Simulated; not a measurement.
# CuCd2P2O8, PBE: a self-consistent calculation at fixed positions

Program: an electronic-structure code (development build), plane waves with its own PAW datasets. The cell is strained, with displaced atoms. It was generated, and needn't be a real material.

## Input

Lengths are in Å, energies in eV and positions fractional. Keys for the starting density, mixing and convergence are left out.

```yaml
crystal:
  lattice:
    - [4.879733, -0.017207, -0.005765]
    - [1.929213, 5.323815, -0.000587]
    - [0.423395, 1.814486, 6.56813]
  atoms:
    - { symbol: Cu, position: [0.016693, 0.996265, 0.007259] }
    - { symbol: Cd, position: [0.284142, 0.297435, 0.304256] }
    - { symbol: Cd, position: [0.723424, 0.723013, 0.679083] }
    - { symbol: P, position: [0.384812, 0.319723, 0.775727] }
    - { symbol: P, position: [0.618222, 0.690916, 0.211498] }
    - { symbol: O, position: [0.82083, 0.390638, 0.322939] }
    - { symbol: O, position: [0.195639, 0.626335, 0.684234] }
    - { symbol: O, position: [0.318607, 0.695684, 0.160587] }
    - { symbol: O, position: [0.690156, 0.303643, 0.829605] }
    - { symbol: O, position: [0.251029, 0.203934, 0.994375] }
    - { symbol: O, position: [0.774569, 0.767478, 0.998776] }
    - { symbol: O, position: [0.383164, 0.130572, 0.634505] }
    - { symbol: O, position: [0.607673, 0.857005, 0.357102] }
kpoints:
  mp_grid: { grid: [4, 4, 3], shift: [0.5, 0.0, 0.5] }
magnetization:
  spin_polarized: false
scf:
  occupations: { method: fermi_dirac }
  lower_state_search: "off"
hamiltonian:
  pseudopotentials: { kind: paw }
  xc: pbe
basis:
  ecutwfc: 420
```

## Result

- Free energy: -29186.1431 eV per cell, -2245.0879 eV per atom (its zero depends on the PAW datasets)
- Energy extrapolated to zero smearing: -29186.0764 eV per cell
- Valence electrons: 117
- k-points at the start of the run: 24
- Spin: not polarised

Electrons near each atom are the smooth valence density's integral over a sphere (radii in Å: Cu 1.40, Cd 1.40, P 1.39, O 0.95). The spheres may overlap, only waves up to 11 Å⁻¹ are summed, and the values aren't ionic charges.

| Atom | Electrons |
|---|---|
| Cu 1 | 18.84 |
| Cd 2 | 18.66 |
| Cd 3 | 18.66 |
| P 4 | 8.49 |
| P 5 | 9.10 |
| O 6 | 5.76 |
| O 7 | 5.75 |
| O 8 | 5.94 |
| O 9 | 5.88 |
| O 10 | 5.81 |
| O 11 | 5.81 |
| O 12 | 5.79 |
| O 13 | 5.89 |

Long-wave Fourier components of the smooth valence density, as the integral over the cell of the density times exp(-iG·r), in electrons:

| h k l | d, Å | Re | Im |
|---|---|---|---|
| 0 0 1 | 6.568 | 10.4 | -1.13 |
| 0 1 0 | 5.137 | 4.11 | 1.87 |
| 0 1 1 | 4.701 | 2.34 | 0.86 |
| 1 0 0 | 4.591 | -1.47 | -1.90 |
| 1 1 0 | 4.189 | -20.8 | -0.17 |
| 1 1 1 | 3.873 | 23.4 | -1.24 |
| 1 0 -1 | 3.826 | 38.3 | -3.15 |
| 1 0 1 | 3.703 | 0.18 | -3.05 |
| 0 1 -1 | 3.607 | 31.8 | -2.05 |
| 0 0 2 | 3.284 | -11.2 | -3.38 |
| 1 1 -1 | 3.267 | 27.0 | -1.12 |
| 0 1 2 | 3.178 | 53.2 | -0.70 |
| 1 -1 0 | 2.966 | 37.4 | -2.00 |
| 1 -1 -1 | 2.902 | 2.58 | -1.78 |

This state isn't known to be the ground state.
